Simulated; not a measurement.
# Li4H4Rh, r2SCAN: a self-consistent calculation at fixed positions

Program: an electronic-structure code (development build), plane waves with its own PAW datasets. The cell is strained, with displaced atoms. It was generated, and needn't be a real material.

## Input

Lengths are in Å, energies in eV and positions fractional. Keys for the starting density, mixing and convergence are left out.

```yaml
crystal:
  lattice:
    - [-0.069169, -0.019268, 4.126731]
    - [3.10316, -3.122287, 2.024917]
    - [3.183914, 3.133871, -2.131505]
  atoms:
    - { symbol: Li, position: [0.158563, 0.179111, 0.566987] }
    - { symbol: Li, position: [0.382669, 0.380921, 0.222669] }
    - { symbol: Li, position: [0.731399, 0.871941, 0.417024] }
    - { symbol: Li, position: [0.615931, 0.598236, 0.794844] }
    - { symbol: H, position: [0.286382, 0.775276, 0.308478] }
    - { symbol: H, position: [0.028297, 0.616854, 0.753677] }
    - { symbol: H, position: [0.665109, 0.24078, 0.600974] }
    - { symbol: H, position: [0.958492, 0.317545, 0.2734] }
    - { symbol: Rh, position: [0.991916, 0.016379, 0.00441] }
kpoints:
  mp_grid: { grid: [5, 4, 4], shift: [0.0, 0.0, 0.0] }
magnetization:
  spin_polarized: false
scf:
  occupations: { method: fermi_dirac, width: 0.0356 }
  lower_state_search: "off"
hamiltonian:
  pseudopotentials: { kind: paw }
  xc: r2scan
basis:
  ecutwfc: 500
```

## Result

- Free energy: -7302.1022 eV per cell, -811.3447 eV per atom (its zero depends on the PAW datasets)
- Energy extrapolated to zero smearing: -7302.0997 eV per cell
- Valence electrons: 33
- k-points at the start of the run: 42
- Spin: not polarised

Electrons near each atom are the smooth valence density's integral over a sphere (radii in Å: Li 1.40, H 0.66, Rh 1.40). The spheres may overlap, only waves up to 11 Å⁻¹ are summed, and the values aren't ionic charges.

| Atom | Electrons |
|---|---|
| Li 1 | 3.21 |
| Li 2 | 2.98 |
| Li 3 | 3.00 |
| Li 4 | 2.85 |
| H 5 | 0.70 |
| H 6 | 0.64 |
| H 7 | 0.68 |
| H 8 | 0.70 |
| Rh 9 | 16.30 |

Long-wave Fourier components of the smooth valence density, as its integral over the cell times exp(-iG·r), in electrons:

| h k l | d, Å | Re | Im |
|---|---|---|---|
| 0 0 1 | 4.434 | 9.61 | -0.96 |
| 0 1 0 | 4.419 | 11.9 | -2.32 |
| 1 0 -1 | 3.503 | 12.5 | 0.01 |
| 1 1 -1 | 3.455 | 10.4 | -0.08 |
| 1 0 0 | 3.426 | 10.6 | 0.88 |
| 1 1 0 | 3.396 | 10.4 | -1.11 |
| 0 1 1 | 3.142 | 7.47 | -1.35 |
| 0 1 -1 | 3.118 | 9.53 | 0.92 |
| 1 0 -2 | 2.360 | 12.4 | 2.16 |
| 1 -1 -1 | 2.346 | 5.48 | 0.11 |
| 1 1 -2 | 2.341 | 6.64 | 0.31 |
| 1 -1 0 | 2.318 | 12.0 | 2.40 |
| 1 2 -1 | 2.304 | 12.2 | -0.71 |
| 1 2 0 | 2.291 | 6.41 | -1.36 |

This state isn't known to be the ground state.
